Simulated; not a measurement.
# Zn2I4, PBE: a self-consistent calculation at fixed positions

Program: an electronic-structure code (development build), plane waves with its own PAW datasets. The cell is a known structure type with other elements put in, then strained and with its atoms displaced. It was generated, and needn't be a real material. It carries a charge of -1 e.

## Input

Lengths are in Å, energies in eV and positions fractional. Keys for the starting density, mixing and convergence are left out.

```yaml
crystal:
  lattice:
    - [4.531476, -0.00247, 0.013612]
    - [-0.00247, 4.559656, -0.000741]
    - [0.030877, -0.001681, 10.344175]
  atoms:
    - { symbol: Zn, position: [0.002666, 0.509963, 0.128195], spin: 0.1667 }
    - { symbol: Zn, position: [0.51411, 0.02522, 0.883112], spin: 0.1667 }
    - { symbol: I, position: [0.998407, 0.996416, 0.996893], spin: 0.1667 }
    - { symbol: I, position: [0.489697, 0.475589, 0.989374], spin: 0.1667 }
    - { symbol: I, position: [0.98352, 0.539418, 0.658971], spin: 0.1667 }
    - { symbol: I, position: [0.495825, 0.001628, 0.330858], spin: 0.1667 }
kpoints:
  mp_grid: { grid: [4, 4, 2], shift: [0.5, 0.0, 0.0] }
magnetization:
  spin_polarized: true
scf:
  occupations: { method: fermi_dirac, width: 0.0611 }
hamiltonian:
  pseudopotentials: { kind: paw }
  xc: pbe
basis:
  ecutwfc: 420
total_charge: -1.0
```

## Result

- Free energy: -36680.2974 eV per cell, -6113.3829 eV per atom (its zero depends on the PAW datasets)
- Energy extrapolated to zero smearing: -36680.2820 eV per cell
- Valence electrons: 93
- k-points at the start of the run: 16
- Spin: collinear, with every site's spin moment under 0.01 μB

Electrons near each atom are the smooth valence density's integral over a sphere (radii in Å: Zn 1.40, I 1.40). The spheres may overlap, only waves up to 11 Å⁻¹ are summed, and the values aren't ionic charges.

| Atom | Electrons |
|---|---|
| Zn 1 | 11.18 |
| Zn 2 | 11.50 |
| I 3 | 15.41 |
| I 4 | 15.42 |
| I 5 | 15.08 |
| I 6 | 15.07 |

Long-wave Fourier components of the smooth valence density, as the integral over the cell of the density times exp(-iG·r), in electrons:

| h k l | d, Å | Re | Im |
|---|---|---|---|
| 0 0 1 | 10.344 | 31.9 | 0.28 |
| 0 0 2 | 5.172 | 15.1 | 1.46 |
| 0 1 0 | 4.560 | 0.41 | 0.47 |
| 1 0 0 | 4.531 | 0.04 | 1.03 |
| 0 1 -1 | 4.173 | 2.24 | 4.84 |
| 0 1 1 | 4.172 | -0.12 | -12.8 |
| 1 0 1 | 4.160 | -3.10 | 7.12 |
| 1 0 -1 | 4.141 | 0.98 | -8.51 |
| 0 0 3 | 3.448 | 32.9 | 6.38 |
| 0 1 -2 | 3.421 | -4.69 | -38.8 |
| 0 1 2 | 3.420 | 4.85 | 33.4 |
| 1 0 2 | 3.418 | 0.58 | -39.4 |
| 1 0 -2 | 3.398 | -0.35 | 37.5 |
| 1 -1 0 | 3.216 | -16.7 | -6.17 |

This state isn't known to be the ground state.
